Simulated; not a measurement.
# WCs2Cl5I, a composed functional: a self-consistent calculation at fixed positions

Program: an electronic-structure code (development build), plane waves with its own PAW datasets. The cell is a crystal's, with a point defect. It was generated, and needn't be a real material.

## Input

Lengths are in Å, energies in eV and positions fractional. Keys for the starting density, mixing and convergence are left out.

```yaml
crystal:
  lattice:
    - [0.03843, 5.07912, 5.082209]
    - [5.127034, 0.031949, 5.088689]
    - [5.169989, 5.128556, -0.011006]
  atoms:
    - { symbol: W, position: [0.999566, 0.02262, 0.985591] }
    - { symbol: Cs, position: [0.2489, 0.24942, 0.266772] }
    - { symbol: Cs, position: [0.742225, 0.747166, 0.762997] }
    - { symbol: Cl, position: [0.246319, 0.768158, 0.760244] }
    - { symbol: Cl, position: [0.771517, 0.219827, 0.776951] }
    - { symbol: I, position: [0.747953, 0.23802, 0.250685] }
    - { symbol: Cl, position: [0.238999, 0.766204, 0.219853] }
    - { symbol: Cl, position: [0.740623, 0.769474, 0.242719] }
    - { symbol: Cl, position: [0.240573, 0.233317, 0.773792] }
kpoints:
  mp_grid: { grid: [3, 3, 3], shift: [0.0, 0.5, 0.5] }
magnetization:
  spin_polarized: false
scf:
  occupations: { method: fermi_dirac }
  lower_state_search: "off"
hamiltonian:
  pseudopotentials: { kind: paw }
  xc: { exchange: r2scan, correlation: pbesol }
basis:
  ecutwfc: 500
```

## Result

- Free energy: -34785.0521 eV per cell, -3865.0058 eV per atom (its zero depends on the PAW datasets)
- Energy extrapolated to zero smearing: -34784.9023 eV per cell
- Valence electrons: 84
- k-points at the start of the run: 14
- Spin: not polarised

Electrons near each atom are the smooth valence density's integral over a sphere (radii in Å: W 1.40, Cs 1.40, Cl 1.28, I 1.40). The spheres may overlap, only waves up to 11 Å⁻¹ are summed, and the values aren't ionic charges.

| Atom | Electrons |
|---|---|
| W 1 | 12.52 |
| Cs 2 | 6.70 |
| Cs 3 | 6.70 |
| Cl 4 | 6.28 |
| Cl 5 | 6.37 |
| I 6 | 15.31 |
| Cl 7 | 6.29 |
| Cl 8 | 6.25 |
| Cl 9 | 6.33 |

Long-wave Fourier components of the smooth valence density, as its integral over the cell times exp(-iG·r), in electrons:

| h k l | d, Å | Re | Im |
|---|---|---|---|
| 0 0 1 | 5.932 | 14.8 | -7.82 |
| 1 1 1 | 5.915 | 15.9 | -9.21 |
| 0 1 0 | 5.866 | 16.0 | -10.0 |
| 1 0 0 | 5.856 | 12.3 | 8.65 |
| 0 1 1 | 5.129 | 1.79 | 0.30 |
| 1 1 0 | 5.091 | 18.3 | -1.70 |
| 1 0 1 | 5.087 | 19.0 | 2.00 |
| 1 1 2 | 3.641 | 1.21 | -1.61 |
| 1 0 -1 | 3.615 | 0.62 | -1.65 |
| 1 2 1 | 3.612 | 0.84 | -2.12 |
| 0 1 -1 | 3.605 | 15.6 | -1.13 |
| 2 1 1 | 3.592 | 15.4 | -0.49 |
| 1 -1 0 | 3.583 | 0.82 | 2.83 |
| 0 1 2 | 3.104 | 8.20 | 7.03 |

This state isn't known to be the ground state.
